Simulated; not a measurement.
# Pt2Cu2As2Se4, r2SCANh: a self-consistent calculation at fixed positions

Program: an electronic-structure code (development build), plane waves with its own PAW datasets. The cell is a known structure type with other elements put in, then strained and with its atoms displaced. It was generated, and needn't be a real material.

## Input

Lengths are in Å, energies in eV and positions fractional. Keys for the starting density, mixing and convergence are left out.

```yaml
crystal:
  lattice:
    - [-6.056801, -0.057257, -0.055794]
    - [0.03581, 0.017504, 3.911039]
    - [0.095572, 8.058142, 1.992513]
  atoms:
    - { symbol: Pt, position: [0.768157, 0.854256, 0.369082] }
    - { symbol: Pt, position: [0.239834, 0.211859, 0.635665] }
    - { symbol: Cu, position: [0.764601, 0.607257, 0.902888] }
    - { symbol: Cu, position: [0.259331, 0.494267, 0.098469] }
    - { symbol: As, position: [0.11753, 0.814047, 0.459471] }
    - { symbol: As, position: [0.664908, 0.331783, 0.539342] }
    - { symbol: Se, position: [0.335915, 0.596671, 0.830681] }
    - { symbol: Se, position: [0.847582, 0.465479, 0.175547] }
    - { symbol: Se, position: [0.345413, 0.920741, 0.236904] }
    - { symbol: Se, position: [0.866056, 0.178755, 0.7756] }
kpoints:
  mp_grid: { grid: [2, 3, 2], shift: [0, 0, 0] }
magnetization:
  spin_polarized: false
scf:
  occupations: { method: fermi_dirac }
hamiltonian:
  pseudopotentials: { kind: paw }
  xc: r2scanh
basis:
  ecutwfc: 500
```

## Result

The hybrid ran on the mesh above. Its free energy and density were then corrected to a 3×5×3 mesh, by adding the change that an r2SCAN run showed between the two meshes.

- Free energy: -69973.6908 eV per cell, -6997.3691 eV per atom (its zero depends on the PAW datasets)
- Valence electrons: 168
- k-points at the start of the run: 8
- Spin: not polarised

Electrons near each atom are the smooth valence density's integral over a sphere (radii in Å: Pt 1.40, Cu 1.40, As 1.40, Se 1.40). The spheres may overlap, only waves up to 11 Å⁻¹ are summed, and the values aren't ionic charges.

| Atom | Electrons |
|---|---|
| Pt 1 | 17.39 |
| Pt 2 | 17.10 |
| Cu 3 | 18.85 |
| Cu 4 | 18.89 |
| As 5 | 14.57 |
| As 6 | 14.38 |
| Se 7 | 15.21 |
| Se 8 | 15.23 |
| Se 9 | 15.30 |
| Se 10 | 15.37 |

Long-wave Fourier components of the smooth valence density, as its integral over the cell times exp(-iG·r), in electrons:

| h k l | d, Å | Re | Im |
|---|---|---|---|
| 0 0 1 | 8.048 | -1.91 | -0.32 |
| 1 0 0 | 6.055 | 8.74 | 0.59 |
| 1 0 -1 | 4.883 | 0.57 | -2.95 |
| 1 0 1 | 4.795 | -6.84 | -1.96 |
| 0 0 2 | 4.024 | -10.0 | 2.60 |
| 0 1 1 | 3.808 | -13.9 | 1.98 |
| 0 1 0 | 3.792 | -24.7 | 6.83 |
| 1 0 -2 | 3.381 | 33.2 | 1.36 |
| 1 0 2 | 3.322 | -32.1 | 5.91 |
| 1 -1 -1 | 3.256 | 7.20 | 3.41 |
| 1 -1 0 | 3.233 | -1.28 | -3.63 |
| 1 1 0 | 3.195 | 6.18 | -6.83 |
| 1 1 1 | 3.192 | -7.06 | 8.41 |
| 0 1 2 | 3.174 | -55.1 | 19.2 |

This state isn't known to be the ground state.
